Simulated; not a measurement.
# Ce4Ge2As4, r2SCAN: a self-consistent calculation at fixed positions

Program: an electronic-structure code (development build), plane waves with its own PAW datasets. The cell is a known structure type with other elements put in, at an estimated volume. It was generated, and needn't be a real material.

## Input

Lengths are in Å, energies in eV and positions fractional. Keys for the starting density, mixing and convergence are left out.

```yaml
crystal:
  lattice:
    - [0.0, 0.0, 6.300793]
    - [6.395093, -3.381336, 3.150397]
    - [6.395093, 3.381336, -3.150397]
  atoms:
    - { symbol: Ce, position: [0.337, 0.0186, 0.6926] }
    - { symbol: Ce, position: [0.663, 0.9814, 0.3074] }
    - { symbol: Ce, position: [0.163, 0.6926, 0.0186] }
    - { symbol: Ce, position: [0.837, 0.3074, 0.9814] }
    - { symbol: Ge, position: [0.25, 0.5, 0.5] }
    - { symbol: Ge, position: [0.75, 0.5, 0.5] }
    - { symbol: As, position: [0.3269, 0.7761, 0.4299] }
    - { symbol: As, position: [0.6731, 0.2239, 0.5701] }
    - { symbol: As, position: [0.1731, 0.4299, 0.7761] }
    - { symbol: As, position: [0.8269, 0.5701, 0.2239] }
kpoints:
  mp_grid: { grid: [4, 3, 3], shift: [0.0, 0.5, 0.5] }
magnetization:
  spin_polarized: false
scf:
  occupations: { method: fermi_dirac }
  lower_state_search: standard
hamiltonian:
  pseudopotentials: { kind: paw }
  xc: r2scan
basis:
  ecutwfc: 500
```

## Result

- Free energy: -54426.1648 eV per cell, -5442.6165 eV per atom (its zero depends on the PAW datasets)
- Energy extrapolated to zero smearing: -54425.6385 eV per cell
- Valence electrons: 136
- k-points at the start of the run: 14
- Spin: not polarised

Electrons near each atom are the smooth valence density's integral over a sphere (radii in Å: Ce 1.40, Ge 1.40, As 1.40). The spheres may overlap, only waves up to 11 Å⁻¹ are summed, and the values aren't ionic charges.

| Atom | Electrons |
|---|---|
| Ce 1 | 9.23 |
| Ce 2 | 9.23 |
| Ce 3 | 9.23 |
| Ce 4 | 9.23 |
| Ge 5 | 13.44 |
| Ge 6 | 13.44 |
| As 7 | 14.24 |
| As 8 | 14.24 |
| As 9 | 14.24 |
| As 10 | 14.24 |

Long-wave Fourier components of the smooth valence density, as its integral over the cell times exp(-iG·r), in electrons:

| h k l | d, Å | Re | Im |
|---|---|---|---|
| 0 1 1 | 6.395 | 31.0 | 0.00 |
| 0 0 1 | 5.978 | -33.1 | 0.00 |
| 0 1 0 | 5.978 | -33.1 | 0.00 |
| 1 0 -2 | 3.740 | -18.6 | 0.00 |
| 1 1 1 | 3.740 | -18.6 | 0.00 |
| 1 2 0 | 3.740 | 18.6 | 0.00 |
| 1 -1 -1 | 3.740 | 18.6 | 0.00 |
| 0 1 2 | 3.607 | -24.7 | 0.00 |
| 0 2 1 | 3.607 | -24.7 | 0.00 |
| 0 1 -1 | 3.381 | -14.1 | 0.00 |
| 0 2 2 | 3.197 | -33.3 | 0.00 |
| 2 1 -1 | 3.150 | 41.3 | 0.00 |
| 0 0 2 | 2.989 | 15.1 | 0.00 |
| 0 2 0 | 2.989 | 15.1 | 0.00 |

This state isn't known to be the ground state.
